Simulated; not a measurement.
# Ba2WNiO6, PBE +U: a self-consistent calculation at fixed positions

Program: an electronic-structure code (development build), plane waves with its own PAW datasets. The cell is strained, with displaced atoms. It was generated, and needn't be a real material.

## Input

Lengths are in Å, energies in eV and positions fractional. Keys for the starting density, mixing and convergence are left out.

```yaml
crystal:
  lattice:
    - [0.00493, 4.118338, 4.113859]
    - [4.11236, 0.011651, 4.107139]
    - [4.096214, 4.095473, 0.027796]
  atoms:
    - { symbol: Ba, position: [0.222085, 0.295428, 0.252232], spin: 0.0 }
    - { symbol: Ba, position: [0.737429, 0.742144, 0.740447], spin: 0.0 }
    - { symbol: W, position: [0.966552, 0.987899, 0.058242], spin: 1.0 }
    - { symbol: Ni, position: [0.548504, 0.464002, 0.520373], spin: 2.0 }
    - { symbol: O, position: [0.770226, 0.27743, 0.238756], spin: 0.0 }
    - { symbol: O, position: [0.253918, 0.731515, 0.274277], spin: 0.0 }
    - { symbol: O, position: [0.238756, 0.763752, 0.731356], spin: 0.0 }
    - { symbol: O, position: [0.82277, 0.252754, 0.75002], spin: 0.0 }
    - { symbol: O, position: [0.255609, 0.256368, 0.762741], spin: 0.0 }
    - { symbol: O, position: [0.767777, 0.747639, 0.279285], spin: 0.0 }
kpoints:
  mp_grid: { grid: [4, 4, 4], shift: [0.0, 0.0, 0.5] }
magnetization:
  spin_polarized: true
scf:
  occupations: { method: fermi_dirac }
hamiltonian:
  pseudopotentials: { kind: paw }
  xc: pbe
  hubbard:
    projectors: all-electron-ortho-atomic
    sites:
      - { species: Ni, l: d, u_eff: 5.34 }
      - { species: W, l: d, u_eff: 1.62 }
      - { species: O, l: p, u_eff: 0.0 }
    v: [{ species: [Ni, O], l: [d, p], v: 1.34, r_cut: 2.328 }]
basis:
  ecutwfc: 420
```

## Result

- Free energy: -31530.7106 eV per cell, -3153.0711 eV per atom (its zero depends on the PAW datasets)
- Energy extrapolated to zero smearing: -31530.7102 eV per cell
- Valence electrons: 88
- k-points at the start of the run: 32
- Spin: collinear
- Total spin moment of the cell: about 2.0 μB

Electrons near each atom are the smooth valence density's integral over a sphere (radii in Å: Ba 1.40, W 1.40, Ni 1.38, O 0.95). The spheres may overlap, only waves up to 11 Å⁻¹ are summed, and the values aren't ionic charges. The spin moments are the program's own, from other spheres that don't overlap.

| Atom | Electrons | Spin moment, μB |
|---|---|---|
| Ba 1 | 7.44 | 0.00 |
| Ba 2 | 7.44 | 0.00 |
| W 3 | 12.95 | 0.04 |
| Ni 4 | 17.60 | 1.59 |
| O 5 | 5.71 | 0.03 |
| O 6 | 5.61 | 0.02 |
| O 7 | 5.57 | 0.04 |
| O 8 | 5.73 | 0.04 |
| O 9 | 5.60 | 0.07 |
| O 10 | 5.81 | 0.03 |

Long-wave Fourier components of the smooth valence density, as its integral over the cell times exp(-iG·r), in electrons:

| h k l | d, Å | Re | Im |
|---|---|---|---|
| 1 1 1 | 4.751 | -2.24 | 1.72 |
| 1 0 0 | 4.744 | -0.64 | 5.95 |
| 0 1 0 | 4.733 | -8.65 | -2.51 |
| 0 0 1 | 4.708 | -8.13 | -1.28 |
| 0 1 1 | 4.102 | 23.7 | -1.60 |
| 1 0 1 | 4.101 | 22.9 | -7.65 |
| 1 1 0 | 4.096 | 22.9 | -1.26 |
| 2 1 1 | 2.910 | 17.8 | 1.13 |
| 1 2 1 | 2.906 | 17.4 | 1.58 |
| 1 -1 0 | 2.904 | 16.0 | -3.22 |
| 1 1 2 | 2.896 | 16.3 | -7.29 |
| 1 0 -1 | 2.891 | 15.8 | 1.27 |
| 0 1 -1 | 2.886 | 16.0 | 2.55 |
| 2 2 1 | 2.479 | -6.94 | 3.70 |

This state isn't known to be the ground state.
